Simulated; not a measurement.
# Cs2Gd2Zn2Se6, PBE: a self-consistent calculation at fixed positions

Program: an electronic-structure code (development build), plane waves with its own PAW datasets. The cell is strained, with displaced atoms. It was generated, and needn't be a real material.

## Input

Lengths are in Å, energies in eV and positions fractional. Keys for the starting density, mixing and convergence are left out.

```yaml
crystal:
  lattice:
    - [4.068307, 0.004905, 0.022255]
    - [2.024878, -7.71165, 0.023445]
    - [-0.058775, 0.017204, -10.735679]
  atoms:
    - { symbol: Cs, position: [0.736836, 0.55326, 0.741372] }
    - { symbol: Cs, position: [0.187056, 0.490633, 0.244323] }
    - { symbol: Gd, position: [0.073682, 0.950554, 0.996994] }
    - { symbol: Gd, position: [0.98095, 0.981215, 0.49297] }
    - { symbol: Zn, position: [0.497665, 0.097057, 0.734036] }
    - { symbol: Zn, position: [0.486658, 0.939354, 0.245294] }
    - { symbol: Se, position: [0.453272, 0.244457, 0.927049] }
    - { symbol: Se, position: [0.597183, 0.754024, 0.437066] }
    - { symbol: Se, position: [0.6354, 0.749479, 0.063139] }
    - { symbol: Se, position: [0.395437, 0.244275, 0.567664] }
    - { symbol: Se, position: [0.090698, 0.872605, 0.743525] }
    - { symbol: Se, position: [0.987966, 0.083617, 0.246133] }
kpoints:
  mp_grid: { grid: [5, 3, 2], shift: [0.5, 0.0, 0.5] }
magnetization:
  spin_polarized: false
scf:
  occupations: { method: fermi_dirac }
  lower_state_search: "off"
hamiltonian:
  pseudopotentials: { kind: paw }
  xc: pbe
basis:
  ecutwfc: 420
```

## Result

- Free energy: -69458.1659 eV per cell, -5788.1805 eV per atom (its zero depends on the PAW datasets)
- Energy extrapolated to zero smearing: -69457.3177 eV per cell
- Valence electrons: 174
- k-points at the start of the run: 15
- Spin: not polarised

Electrons near each atom are the smooth valence density's integral over a sphere (radii in Å: Cs 1.40, Gd 1.40, Zn 1.40, Se 1.40). The spheres may overlap, only waves up to 11 Å⁻¹ are summed, and the values aren't ionic charges.

| Atom | Electrons |
|---|---|
| Cs 1 | 6.74 |
| Cs 2 | 6.70 |
| Gd 3 | 15.96 |
| Gd 4 | 15.91 |
| Zn 5 | 11.61 |
| Zn 6 | 11.77 |
| Se 7 | 15.00 |
| Se 8 | 15.14 |
| Se 9 | 15.25 |
| Se 10 | 15.23 |
| Se 11 | 15.14 |
| Se 12 | 15.43 |

Long-wave Fourier components of the smooth valence density, as its integral over the cell times exp(-iG·r), in electrons:

| h k l | d, Å | Re | Im |
|---|---|---|---|
| 0 0 1 | 10.735 | -1.43 | 0.87 |
| 0 1 0 | 7.714 | 61.6 | 9.82 |
| 0 1 -1 | 6.274 | -15.2 | 6.44 |
| 0 1 1 | 6.255 | 12.0 | -0.33 |
| 0 0 2 | 5.368 | 6.10 | -3.19 |
| 0 1 -2 | 4.413 | -0.62 | 5.75 |
| 0 1 2 | 4.399 | -0.66 | 4.50 |
| 1 0 0 | 3.936 | -11.2 | -5.26 |
| 1 1 0 | 3.931 | -0.08 | 2.32 |
| 0 2 0 | 3.857 | -3.94 | 6.18 |
| 1 0 -1 | 3.707 | -10.3 | 5.11 |
| 1 1 -1 | 3.705 | 27.8 | -5.30 |
| 1 0 1 | 3.684 | 9.45 | -7.76 |
| 1 1 1 | 3.678 | -23.1 | 1.57 |

This state isn't known to be the ground state.
